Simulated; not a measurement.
# Au4Hg2P4, PBE: a self-consistent calculation at fixed positions

Program: an electronic-structure code (development build), plane waves with its own PAW datasets. The cell is a known structure type with other elements put in, at an estimated volume. It was generated, and needn't be a real material.

## Input

Lengths are in Å, energies in eV and positions fractional. Keys for the starting density, mixing and convergence are left out.

```yaml
crystal:
  lattice:
    - [3.16607, 0.0, 0.0]
    - [1.583035, -5.562194, 0.0]
    - [0.0, 0.0, -10.974615]
  atoms:
    - { symbol: Au, position: [0.22403, 0.55194, 0.75] }
    - { symbol: Au, position: [0.77597, 0.44806, 0.25] }
    - { symbol: Au, position: [0.0, 0.0, 0.0] }
    - { symbol: Au, position: [0.0, 0.0, 0.5] }
    - { symbol: Hg, position: [0.47665, 0.0467, 0.75] }
    - { symbol: Hg, position: [0.52335, 0.9533, 0.25] }
    - { symbol: P, position: [0.20138, 0.59724, 0.95605] }
    - { symbol: P, position: [0.79862, 0.40276, 0.45605] }
    - { symbol: P, position: [0.79862, 0.40276, 0.04395] }
    - { symbol: P, position: [0.20138, 0.59724, 0.54395] }
kpoints:
  mp_grid: { grid: [6, 3, 2], shift: [0.0, 0.0, 0.5] }
magnetization:
  spin_polarized: false
scf:
  occupations: { method: fermi_dirac }
  lower_state_search: "off"
hamiltonian:
  pseudopotentials: { kind: paw }
  xc: pbe
basis:
  ecutwfc: 420
```

## Result

- Free energy: -83247.9925 eV per cell, -8324.7993 eV per atom (its zero depends on the PAW datasets)
- Energy extrapolated to zero smearing: -83247.9742 eV per cell
- Valence electrons: 136
- k-points at the start of the run: 10
- Spin: not polarised

Electrons near each atom are the smooth valence density's integral over a sphere (radii in Å: Au 1.40, Hg 1.40, P 1.39). The spheres may overlap, only waves up to 11 Å⁻¹ are summed, and the values aren't ionic charges.

| Atom | Electrons |
|---|---|
| Au 1 | 18.08 |
| Au 2 | 18.08 |
| Au 3 | 18.03 |
| Au 4 | 18.03 |
| Hg 5 | 18.54 |
| Hg 6 | 18.54 |
| P 7 | 5.29 |
| P 8 | 5.29 |
| P 9 | 5.29 |
| P 10 | 5.29 |

Long-wave Fourier components of the smooth valence density, as its integral over the cell times exp(-iG·r), in electrons:

| h k l | d, Å | Re | Im |
|---|---|---|---|
| 0 1 0 | 5.562 | 22.7 | 0.00 |
| 0 0 2 | 5.487 | -21.9 | 0.00 |
| 0 1 1 | 4.961 | -2.54 | 0.00 |
| 0 1 -1 | 4.961 | 2.54 | 0.00 |
| 0 1 2 | 3.906 | 18.9 | 0.00 |
| 0 1 -2 | 3.906 | 18.9 | 0.00 |
| 0 1 3 | 3.056 | -2.65 | 0.00 |
| 0 1 -3 | 3.056 | 2.65 | 0.00 |
| 1 0 0 | 3.045 | 4.70 | 0.00 |
| 1 1 0 | 3.045 | 4.68 | 0.00 |
| 1 0 1 | 2.934 | 27.9 | 0.00 |
| 1 0 -1 | 2.934 | -27.9 | 0.00 |
| 1 1 1 | 2.934 | -28.0 | 0.00 |
| 1 1 -1 | 2.934 | 28.0 | 0.00 |

This state isn't known to be the ground state.
